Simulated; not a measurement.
# Sr2Cu3S2O2, r2SCAN: a self-consistent calculation at fixed positions

Program: an electronic-structure code (development build), plane waves with its own PAW datasets. The cell is a slab in vacuum. It was generated, and needn't be a real material.

## Input

Lengths are in Å, energies in eV and positions fractional. Keys for the starting density, mixing and convergence are left out.

```yaml
crystal:
  lattice:
    - [9.10008, 0.0, 0.0]
    - [0.94202, 3.780768, 0.0]
    - [0.0, 0.0, 20.20509439]
  atoms:
    - { symbol: Sr, position: [0.74907, 0.637018, 0.49914041] }
    - { symbol: Sr, position: [0.103724, 0.44856, 0.53145752] }
    - { symbol: Cu, position: [0.996341, 0.980968, 0.42068598], spin: 1.0 }
    - { symbol: S, position: [0.558062, 0.220895, 0.57931402] }
    - { symbol: S, position: [0.30807, 0.8259, 0.45283995] }
    - { symbol: Cu, position: [0.479134, 0.265276, 0.47033313], spin: 1.0 }
    - { symbol: Cu, position: [0.426395, 0.818446, 0.56522656], spin: 1.0 }
    - { symbol: O, position: [0.954149, 0.056714, 0.51620322] }
    - { symbol: O, position: [0.985968, 0.494864, 0.42555996] }
kpoints:
  mp_grid: { grid: [2, 5, 1], shift: [0.5, 0.5, 0.0] }
magnetization:
  spin_polarized: true
scf:
  occupations: { method: fermi_dirac }
hamiltonian:
  pseudopotentials: { kind: paw }
  xc: r2scan
efield:
  axis: 3
  dipole_correction: true
basis:
  ecutwfc: 500
```

## Result

- Free energy: -29955.8580 eV per cell, -3328.4287 eV per atom (its zero depends on the PAW datasets)
- Energy extrapolated to zero smearing: -29955.8092 eV per cell
- Valence electrons: 101
- k-points at the start of the run: 5
- Spin: collinear
- Total spin moment of the cell: about 0.8 μB

Electrons near each atom are the smooth valence density's integral over a sphere (radii in Å: Sr 1.40, Cu 1.40, S 1.32, O 0.95). The spheres may overlap, only waves up to 11 Å⁻¹ are summed, and the values aren't ionic charges. The spin moments are the program's own, from other spheres that don't overlap.

| Atom | Electrons | Spin moment, μB |
|---|---|---|
| Sr 1 | 8.06 | 0.00 |
| Sr 2 | 8.19 | 0.00 |
| Cu 3 | 18.69 | 0.44 |
| S 4 | 5.42 | 0.01 |
| S 5 | 5.27 | 0.02 |
| Cu 6 | 18.47 | 0.01 |
| Cu 7 | 18.59 | 0.02 |
| O 8 | 5.68 | 0.13 |
| O 9 | 5.66 | 0.09 |

Long-wave Fourier components of the smooth valence density, as its integral over the cell times exp(-iG·r), in electrons:

| h k l | d, Å | Re | Im |
|---|---|---|---|
| 0 0 1 | 20.205 | -93.8 | -4.18 |
| 0 0 2 | 10.102 | 74.4 | 7.36 |
| 1 0 0 | 8.830 | -4.97 | -7.71 |
| 1 0 1 | 8.091 | 7.08 | -7.54 |
| 1 0 -1 | 8.091 | 3.96 | 21.5 |
| 0 0 3 | 6.735 | -47.7 | -8.77 |
| 1 0 2 | 6.649 | -9.87 | 19.4 |
| 1 0 -2 | 6.649 | -4.05 | -29.3 |
| 1 0 3 | 5.355 | 12.5 | -24.5 |
| 1 0 -3 | 5.355 | 4.86 | 28.3 |
| 0 0 4 | 5.051 | 20.2 | 8.16 |
| 2 0 0 | 4.415 | 47.6 | 15.9 |
| 1 0 4 | 4.385 | -13.9 | 21.9 |
| 1 0 -4 | 4.385 | -5.76 | -18.5 |

This state isn't known to be the ground state.
